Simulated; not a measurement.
# O8Fe4PdSr, a composed functional: a self-consistent calculation at fixed positions

Program: an electronic-structure code (development build), plane waves with its own PAW datasets. The cell is a known structure type with other elements put in, at an estimated volume. It was generated, and needn't be a real material.

## Input

Lengths are in Å, energies in eV and positions fractional. Keys for the starting density, mixing and convergence are left out.

```yaml
crystal:
  lattice:
    - [5.15742257, 0.0, 0.0]
    - [-2.57871079, 4.4664603, 0.0]
    - [0.0, 0.0, 7.66610572]
  atoms:
    - { symbol: O, position: [0.3333, 0.6667, 0.0] }
    - { symbol: O, position: [0.6667, 0.3333, 0.0] }
    - { symbol: O, position: [0.346, 0.0, 0.28] }
    - { symbol: O, position: [0.0, 0.346, 0.28] }
    - { symbol: O, position: [0.654, 0.654, 0.28] }
    - { symbol: O, position: [0.0, 0.654, 0.72] }
    - { symbol: O, position: [0.654, 0.0, 0.72] }
    - { symbol: O, position: [0.346, 0.346, 0.72] }
    - { symbol: Fe, position: [0.3333, 0.6667, 0.225] }
    - { symbol: Fe, position: [0.3333, 0.6667, 0.775] }
    - { symbol: Fe, position: [0.6667, 0.3333, 0.775] }
    - { symbol: Fe, position: [0.6667, 0.3333, 0.225] }
    - { symbol: Pd, position: [0.0, 0.0, 0.0] }
    - { symbol: Sr, position: [0.0, 0.0, 0.5] }
kpoints:
  mp_grid: { grid: [4, 4, 3], shift: [0.0, 0.0, 0.0] }
magnetization:
  spin_polarized: false
scf:
  occupations: { method: fermi_dirac }
  lower_state_search: "off"
hamiltonian:
  pseudopotentials: { kind: paw }
  xc: { exchange: rpbe, correlation: lda }
basis:
  ecutwfc: 420
```

## Result

- Free energy: -33291.0036 eV per cell, -2377.9288 eV per atom (its zero depends on the PAW datasets)
- Energy extrapolated to zero smearing: -33290.7911 eV per cell
- Valence electrons: 140
- k-points at the start of the run: 17
- Spin: not polarised

Electrons near each atom are the smooth valence density's integral over a sphere (radii in Å: O 0.95, Fe 1.40, Pd 1.40, Sr 1.40). The spheres may overlap, only waves up to 11 Å⁻¹ are summed, and the values aren't ionic charges.

| Atom | Electrons |
|---|---|
| O 1 | 5.77 |
| O 2 | 5.77 |
| O 3 | 5.82 |
| O 4 | 5.82 |
| O 5 | 5.82 |
| O 6 | 5.82 |
| O 7 | 5.82 |
| O 8 | 5.82 |
| Fe 9 | 17.84 |
| Fe 10 | 17.84 |
| Fe 11 | 17.84 |
| Fe 12 | 17.84 |
| Pd 13 | 16.91 |
| Sr 14 | 8.12 |

Long-wave Fourier components of the smooth valence density, as its integral over the cell times exp(-iG·r), in electrons:

| h k l | d, Å | Re | Im |
|---|---|---|---|
| 0 0 1 | 7.666 | 22.7 | 0.00 |
| 0 1 0 | 4.466 | -12.1 | 0.00 |
| 1 0 0 | 4.466 | -12.1 | 0.00 |
| 1 -1 0 | 4.466 | -12.1 | 0.00 |
| 0 1 1 | 3.859 | -1.05 | 0.00 |
| 0 1 -1 | 3.859 | -1.05 | 0.00 |
| 1 0 1 | 3.859 | -1.05 | 0.00 |
| 1 0 -1 | 3.859 | -1.05 | 0.00 |
| 1 -1 1 | 3.859 | -1.06 | 0.00 |
| 1 -1 -1 | 3.859 | -1.06 | 0.00 |
| 0 0 2 | 3.833 | -46.7 | 0.00 |
| 0 1 2 | 2.909 | 33.9 | 0.00 |
| 0 1 -2 | 2.909 | 33.9 | 0.00 |
| 1 0 2 | 2.909 | 33.9 | 0.00 |

This state isn't known to be the ground state.
